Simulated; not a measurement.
# Ti2Na2S4, a composed functional: a self-consistent calculation at fixed positions

Program: an electronic-structure code (development build), plane waves with its own PAW datasets. The cell is a slab in vacuum. It was generated, and needn't be a real material.

## Input

Lengths are in Å, energies in eV and positions fractional. Keys for the starting density, mixing and convergence are left out.

```yaml
crystal:
  lattice:
    - [7.100864, 0.0, 0.0]
    - [-0.016743, -3.457298, 0.0]
    - [0.0, 0.0, 21.6398581]
  atoms:
    - { symbol: Ti, position: [0.083282, 0.360352, 0.46274916] }
    - { symbol: Ti, position: [0.207541, 0.902055, 0.59475852] }
    - { symbol: Na, position: [0.560612, 0.844821, 0.45832918] }
    - { symbol: Na, position: [0.685143, 0.282173, 0.6072063] }
    - { symbol: S, position: [0.836328, 0.300752, 0.3927937] }
    - { symbol: S, position: [0.989983, 0.885341, 0.52565033] }
    - { symbol: S, position: [0.228076, 0.863734, 0.41174487] }
    - { symbol: S, position: [0.337905, 0.36181, 0.5488743] }
kpoints:
  mp_grid: { grid: [3, 5, 1], shift: [0.0, 0.0, 0.0] }
magnetization:
  spin_polarized: false
scf:
  occupations: { method: fermi_dirac }
  lower_state_search: "off"
hamiltonian:
  pseudopotentials: { kind: paw }
  xc: { exchange: { rpw86: 0.79, b88: 0.21 }, correlation: lyp }
efield:
  axis: 3
  dipole_correction: true
basis:
  ecutwfc: 420
```

## Result

- Free energy: -11691.7730 eV per cell, -1461.4716 eV per atom (its zero depends on the PAW datasets)
- Energy extrapolated to zero smearing: -11691.6554 eV per cell
- Valence electrons: 66
- k-points at the start of the run: 8
- Spin: not polarised

Electrons near each atom are the smooth valence density's integral over a sphere (radii in Å: Ti 1.40, Na 1.40, S 1.32). The spheres may overlap, only waves up to 11 Å⁻¹ are summed, and the values aren't ionic charges.

| Atom | Electrons |
|---|---|
| Ti 1 | 11.45 |
| Ti 2 | 11.44 |
| Na 3 | 8.30 |
| Na 4 | 8.22 |
| S 5 | 5.16 |
| S 6 | 5.73 |
| S 7 | 5.45 |
| S 8 | 5.70 |

Long-wave Fourier components of the smooth valence density, as its integral over the cell times exp(-iG·r), in electrons:

| h k l | d, Å | Re | Im |
|---|---|---|---|
| 0 0 1 | 21.640 | -57.9 | 2.98 |
| 0 0 2 | 10.820 | 37.5 | -3.90 |
| 0 0 3 | 7.213 | -13.2 | 1.78 |
| 1 0 0 | 7.101 | 7.11 | -9.87 |
| 1 0 1 | 6.747 | -4.54 | 6.94 |
| 1 0 -1 | 6.747 | -8.53 | 12.1 |
| 1 0 2 | 5.936 | 1.82 | -4.54 |
| 1 0 -2 | 5.936 | 8.45 | -12.2 |
| 0 0 4 | 5.410 | -6.23 | 3.06 |
| 1 0 3 | 5.060 | 0.11 | 3.02 |
| 1 0 -3 | 5.060 | -7.27 | 9.25 |
| 0 0 5 | 4.328 | 15.8 | -9.29 |
| 1 0 4 | 4.303 | -0.87 | -1.92 |
| 1 0 -4 | 4.303 | 5.78 | -3.70 |

This state isn't known to be the ground state.
